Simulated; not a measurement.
# ZnSe4Al2, PBEsol: a self-consistent calculation at fixed positions

Program: an electronic-structure code (development build), plane waves with its own PAW datasets. The cell is a crystal's, with a point defect. It was generated, and needn't be a real material.

## Input

Lengths are in Å, energies in eV and positions fractional. Keys for the starting density, mixing and convergence are left out.

```yaml
crystal:
  lattice:
    - [-0.002798, 5.284368, -0.097806]
    - [5.416698, -0.002798, 0.051415]
    - [2.65603, 2.737649, -5.340939]
  atoms:
    - { symbol: Zn, position: [0.001934, 0.016498, 0.989117] }
    - { symbol: Se, position: [0.805991, 0.24398, 0.477027] }
    - { symbol: Se, position: [0.415322, 0.398568, 0.689392] }
    - { symbol: Al, position: [0.598086, 0.123516, 0.254677] }
    - { symbol: Se, position: [0.892078, 0.867639, 0.711802] }
    - { symbol: Se, position: [0.085329, 0.57408, 0.268811] }
    - { symbol: Al, position: [0.529622, 0.455572, 0.027069] }
kpoints:
  mp_grid: { grid: [4, 4, 4], shift: [0.5, 0.0, 0.5] }
magnetization:
  spin_polarized: false
scf:
  occupations: { method: cold, width: 0.044 }
  lower_state_search: "off"
hamiltonian:
  pseudopotentials: { kind: paw }
  xc: pbesol
basis:
  ecutwfc: 420
```

## Result

- Free energy: -26020.0895 eV per cell, -3717.1556 eV per atom (its zero depends on the PAW datasets)
- Energy extrapolated to zero smearing: -26020.0890 eV per cell
- Valence electrons: 82
- k-points at the start of the run: 32
- Spin: not polarised

Electrons near each atom are the smooth valence density's integral over a sphere (radii in Å: Zn 1.40, Se 1.40, Al 1.40). The spheres may overlap, only waves up to 11 Å⁻¹ are summed, and the values aren't ionic charges.

| Atom | Electrons |
|---|---|
| Zn 1 | 11.41 |
| Se 2 | 16.18 |
| Se 3 | 15.10 |
| Al 4 | 2.42 |
| Se 5 | 15.26 |
| Se 6 | 15.86 |
| Al 7 | 2.44 |

Long-wave Fourier components of the smooth valence density, as its integral over the cell times exp(-iG·r), in electrons:

| h k l | d, Å | Re | Im |
|---|---|---|---|
| 0 0 1 | 5.314 | -11.5 | 9.19 |
| 0 1 0 | 4.863 | -3.58 | -8.07 |
| 1 0 1 | 4.801 | -1.30 | -21.3 |
| 0 1 1 | 4.789 | 12.2 | 22.0 |
| 1 0 0 | 4.662 | 22.4 | 8.33 |
| 1 -1 0 | 3.782 | 10.1 | 2.54 |
| 1 1 1 | 3.780 | -14.0 | 5.03 |
| 1 -1 1 | 3.141 | 17.6 | 31.8 |
| 1 1 2 | 3.099 | 32.3 | -31.9 |
| 1 1 0 | 3.062 | 18.4 | 26.9 |
| 1 -1 -1 | 3.026 | 9.52 | -36.6 |
| 1 0 2 | 2.994 | 0.02 | 19.9 |
| 0 1 -1 | 2.991 | 9.21 | 0.47 |
| 0 1 2 | 2.939 | 18.1 | -16.2 |

This state isn't known to be the ground state.
